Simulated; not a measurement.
# ZnPt, a composed functional: a self-consistent calculation at fixed positions

Program: an electronic-structure code (development build), plane waves with its own PAW datasets. The cell is a known structure type with other elements put in, then strained and with its atoms displaced. It was generated, and needn't be a real material.

## Input

Lengths are in Å, energies in eV and positions fractional. Keys for the starting density, mixing and convergence are left out.

```yaml
crystal:
  lattice:
    - [2.708528, 0.006385, -0.01978]
    - [0.006385, 2.684338, -0.013188]
    - [-0.025465, -0.016979, 3.379684]
  atoms:
    - { symbol: Zn, position: [0.010717, 0.995404, 0.999093] }
    - { symbol: Pt, position: [0.381766, 0.52737, 0.484331] }
kpoints:
  mp_grid: { grid: [7, 7, 5], shift: [0.5, 0.5, 0.0] }
magnetization:
  spin_polarized: false
scf:
  occupations: { method: fermi_dirac }
  lower_state_search: "off"
hamiltonian:
  pseudopotentials: { kind: paw }
  xc: { exchange: { rpbe: 0.12, rpw86: 0.88 }, correlation: pbe }
basis:
  ecutwfc: 420
```

## Result

- Free energy: -15938.5123 eV per cell, -7969.2562 eV per atom (its zero depends on the PAW datasets)
- Energy extrapolated to zero smearing: -15938.5037 eV per cell
- Valence electrons: 30
- k-points at the start of the run: 123
- Spin: not polarised

Electrons near each atom are the smooth valence density's integral over a sphere (radii in Å: Zn 1.40, Pt 1.40). The spheres may overlap, only waves up to 11 Å⁻¹ are summed, and the values aren't ionic charges.

| Atom | Electrons |
|---|---|
| Zn 1 | 12.27 |
| Pt 2 | 17.51 |

Long-wave Fourier components of the smooth valence density, as its integral over the cell times exp(-iG·r), in electrons:

| h k l | d, Å | Re | Im |
|---|---|---|---|
| 0 0 1 | 3.379 | -2.98 | -1.14 |
| 1 0 0 | 2.708 | 0.74 | -7.21 |
| 0 1 0 | 2.684 | -1.66 | 1.90 |
| 1 0 -1 | 2.129 | 12.3 | 3.75 |
| 0 1 -1 | 2.112 | 13.4 | -1.71 |
| 1 0 1 | 2.098 | 11.2 | 4.73 |
| 0 1 1 | 2.092 | 13.4 | -0.27 |
| 1 1 0 | 1.911 | 11.1 | 2.94 |
| 1 -1 0 | 1.902 | 9.61 | 4.02 |
| 0 0 2 | 1.690 | 9.84 | 0.94 |
| 1 1 -1 | 1.676 | 1.45 | -2.27 |
| 1 -1 -1 | 1.660 | 2.36 | -3.72 |
| 1 -1 1 | 1.655 | 3.05 | -4.16 |
| 1 1 1 | 1.651 | 1.97 | -2.85 |

This state isn't known to be the ground state.
